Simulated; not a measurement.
# C2H3F3, PBE: a self-consistent calculation at fixed positions

Program: an electronic-structure code (development build), plane waves with its own PAW datasets. The system is an isolated atom, molecule or cluster in a periodic box.

## Input

Lengths are in Å, energies in eV and positions fractional. Keys for the starting density, mixing and convergence are left out.

```yaml
crystal:
  lattice:
    - [12.745411, 0.0, 0.0]
    - [0.0, 13.172114, 0.0]
    - [0.0, 0.0, 12.587137]
  atoms:
    - { symbol: C, position: [0.455981814, 0.552630273, 0.497951081] }
    - { symbol: C, position: [0.501104822, 0.440674632, 0.523611798] }
    - { symbol: H, position: [0.398551486, 0.566870884, 0.551062802] }
    - { symbol: F, position: [0.531551754, 0.614359381, 0.53244238] }
    - { symbol: F, position: [0.441071683, 0.569938949, 0.403562956] }
    - { symbol: H, position: [0.522147263, 0.420846851, 0.596437044] }
    - { symbol: F, position: [0.601448514, 0.426800811, 0.475785196] }
    - { symbol: H, position: [0.453138039, 0.385640619, 0.48515267] }
kpoints:
  mp_grid: { grid: [1, 1, 1], shift: [0.0, 0.0, 0.0] }
magnetization:
  spin_polarized: false
scf:
  occupations: { method: gaussian, width: 0.0386 }
  lower_state_search: "off"
hamiltonian:
  pseudopotentials: { kind: paw }
  xc: pbe
basis:
  ecutwfc: 420
```

## Result

- Free energy: -2972.0931 eV per cell, -371.5116 eV per atom (its zero depends on the PAW datasets)
- Energy extrapolated to zero smearing: -2972.0931 eV per cell
- Valence electrons: 32
- k-points at the start of the run: 1
- Spin: not polarised

Electrons near each atom are the smooth valence density's integral over a sphere (radii in Å: C 1.06, H 0.66, F 0.96). The spheres may overlap, only waves up to 11 Å⁻¹ are summed, and the values aren't ionic charges.

| Atom | Electrons |
|---|---|
| C 1 | 5.98 |
| C 2 | 4.79 |
| H 3 | 1.01 |
| F 4 | 6.89 |
| F 5 | 7.00 |
| H 6 | 1.02 |
| F 7 | 6.78 |
| H 8 | 0.92 |

Long-wave Fourier components of the smooth valence density, as its integral over the cell times exp(-iG·r), in electrons:

| h k l | d, Å | Re | Im |
|---|---|---|---|
| 0 1 0 | 13.172 | -27.3 | 3.61 |
| 1 0 0 | 12.745 | -29.0 | 1.44 |
| 0 0 1 | 12.587 | -29.6 | -2.38 |
| 1 1 0 | 9.159 | 27.1 | -4.82 |
| 1 -1 0 | 9.159 | 22.3 | 2.76 |
| 0 1 1 | 9.100 | 25.8 | -0.72 |
| 0 1 -1 | 9.100 | 24.7 | -5.37 |
| 1 0 1 | 8.956 | 25.8 | 0.16 |
| 1 0 -1 | 8.956 | 27.8 | -3.76 |
| 1 1 1 | 7.406 | -24.6 | 1.74 |
| 1 1 -1 | 7.406 | -25.2 | 7.52 |
| 1 -1 1 | 7.406 | -19.2 | -2.89 |
| 1 -1 -1 | 7.406 | -22.0 | -0.91 |
| 0 2 0 | 6.586 | 15.6 | -5.17 |

This state isn't known to be the ground state.
